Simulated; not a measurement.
# Mn, PBEsol: a self-consistent calculation at fixed positions

Program: an electronic-structure code (development build), plane waves with its own PAW datasets. The system is an isolated atom, molecule or cluster in a periodic box.

## Input

Lengths are in Å, energies in eV and positions fractional. Keys for the starting density, mixing and convergence are left out.

```yaml
crystal:
  lattice:
    - [10.800555, 0.0, 0.0]
    - [0.0, 11.17017, 0.0]
    - [0.0, 0.0, 11.299246]
  atoms:
    - { symbol: Mn, position: [0.5, 0.5, 0.5], spin: 5.0 }
kpoints:
  mp_grid: { grid: [1, 1, 1], shift: [0.0, 0.0, 0.0] }
magnetization:
  spin_polarized: true
scf:
  occupations: { method: gaussian, width: 0.0642 }
hamiltonian:
  pseudopotentials: { kind: paw }
  xc: pbesol
basis:
  ecutwfc: 420
```

## Result

- Free energy: -3864.1891 eV per cell, -3864.1891 eV per atom (its zero depends on the PAW datasets)
- Energy extrapolated to zero smearing: -3864.1891 eV per cell
- Valence electrons: 15
- k-points at the start of the run: 1
- Spin: collinear
- Total spin moment of the cell: about 5.0 μB

Electrons near each atom are the smooth valence density's integral over a sphere (radii in Å: Mn 1.40). The spheres may overlap, only waves up to 11 Å⁻¹ are summed, and the values aren't ionic charges. The spin moments are the program's own, from other spheres that don't overlap.

| Atom | Electrons | Spin moment, μB |
|---|---|---|
| Mn 1 | 13.53 | 5.00 |

Long-wave Fourier components of the smooth valence density, as its integral over the cell times exp(-iG·r), in electrons:

| h k l | d, Å | Re | Im |
|---|---|---|---|
| 0 0 1 | 11.299 | -14.5 | 0.00 |
| 0 1 0 | 11.170 | -14.4 | 0.00 |
| 1 0 0 | 10.801 | -14.4 | 0.00 |
| 0 1 1 | 7.944 | 13.9 | 0.00 |
| 0 1 -1 | 7.944 | 13.9 | 0.00 |
| 1 0 1 | 7.808 | 13.9 | 0.00 |
| 1 0 -1 | 7.808 | 13.9 | 0.00 |
| 1 1 0 | 7.764 | 13.9 | 0.00 |
| 1 -1 0 | 7.764 | 13.9 | 0.00 |
| 1 1 1 | 6.399 | -13.5 | 0.00 |
| 1 1 -1 | 6.399 | -13.5 | 0.00 |
| 1 -1 1 | 6.399 | -13.5 | 0.00 |
| 1 -1 -1 | 6.399 | -13.5 | 0.00 |
| 0 0 2 | 5.650 | 13.1 | 0.00 |

This state isn't known to be the ground state.
